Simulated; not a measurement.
# Ho4Ni3CoGa4, a composed functional: a self-consistent calculation at fixed positions

Program: an electronic-structure code (development build), plane waves with its own PAW datasets. The cell is a crystal's, with a point defect. It was generated, and needn't be a real material.

## Input

Lengths are in Å, energies in eV and positions fractional. Keys for the starting density, mixing and convergence are left out.

```yaml
crystal:
  lattice:
    - [6.860242, -0.162822, 0.065555]
    - [-0.102197, 4.214688, 0.004793]
    - [0.070435, 0.008204, 7.476086]
  atoms:
    - { symbol: Ho, position: [0.010505, 0.26581, 0.196567] }
    - { symbol: Ho, position: [0.477131, 0.753062, 0.702686] }
    - { symbol: Ho, position: [0.530288, 0.2448, 0.316487] }
    - { symbol: Ho, position: [0.972598, 0.733236, 0.81328] }
    - { symbol: Ni, position: [0.805457, 0.263215, 0.596353] }
    - { symbol: Ni, position: [0.697569, 0.734163, 0.087314] }
    - { symbol: Ni, position: [0.298802, 0.254542, 0.913953] }
    - { symbol: Co, position: [0.211965, 0.793415, 0.413779] }
    - { symbol: Ga, position: [0.184246, 0.213658, 0.573369] }
    - { symbol: Ga, position: [0.299749, 0.769607, 0.079923] }
    - { symbol: Ga, position: [0.682437, 0.24083, 0.920604] }
    - { symbol: Ga, position: [0.804314, 0.738785, 0.424138] }
kpoints:
  mp_grid: { grid: [3, 4, 3], shift: [0.0, 0.0, 0.0] }
magnetization:
  spin_polarized: false
scf:
  occupations: { method: fermi_dirac }
  lower_state_search: "off"
hamiltonian:
  pseudopotentials: { kind: paw }
  xc: { exchange: { rpw86: 0.29, b88: 0.71 }, correlation: pbe }
basis:
  ecutwfc: 420
```

## Result

- Free energy: -83334.9437 eV per cell, -6944.5786 eV per atom (its zero depends on the PAW datasets)
- Energy extrapolated to zero smearing: -83333.5684 eV per cell
- Valence electrons: 207
- k-points at the start of the run: 19
- Spin: not polarised

Electrons near each atom are the smooth valence density's integral over a sphere (radii in Å: Ho 1.40, Ni 1.38, Co 1.39, Ga 1.40). The spheres may overlap, only waves up to 11 Å⁻¹ are summed, and the values aren't ionic charges.

| Atom | Electrons |
|---|---|
| Ho 1 | 19.04 |
| Ho 2 | 19.04 |
| Ho 3 | 19.02 |
| Ho 4 | 19.04 |
| Ni 5 | 17.73 |
| Ni 6 | 17.70 |
| Ni 7 | 17.69 |
| Co 8 | 16.77 |
| Ga 9 | 12.38 |
| Ga 10 | 12.25 |
| Ga 11 | 12.30 |
| Ga 12 | 12.24 |

Long-wave Fourier components of the smooth valence density, as its integral over the cell times exp(-iG·r), in electrons:

| h k l | d, Å | Re | Im |
|---|---|---|---|
| 0 0 1 | 7.475 | 1.39 | 1.50 |
| 1 0 0 | 6.853 | -0.63 | 3.02 |
| 1 0 1 | 5.100 | -5.62 | -0.64 |
| 1 0 -1 | 5.004 | -6.88 | -0.22 |
| 0 1 0 | 4.211 | 1.74 | -1.36 |
| 0 0 2 | 3.737 | 2.39 | 2.64 |
| 0 1 1 | 3.674 | -13.0 | 1.73 |
| 1 -1 0 | 3.667 | -3.21 | -7.34 |
| 0 1 -1 | 3.664 | 2.82 | 4.31 |
| 1 1 0 | 3.514 | -2.30 | -11.2 |
| 2 0 0 | 3.427 | -18.7 | 1.67 |
| 1 0 2 | 3.308 | 12.6 | -7.00 |
| 1 -1 1 | 3.302 | 13.3 | 3.40 |
| 1 -1 -1 | 3.282 | 16.1 | 2.68 |

This state isn't known to be the ground state.
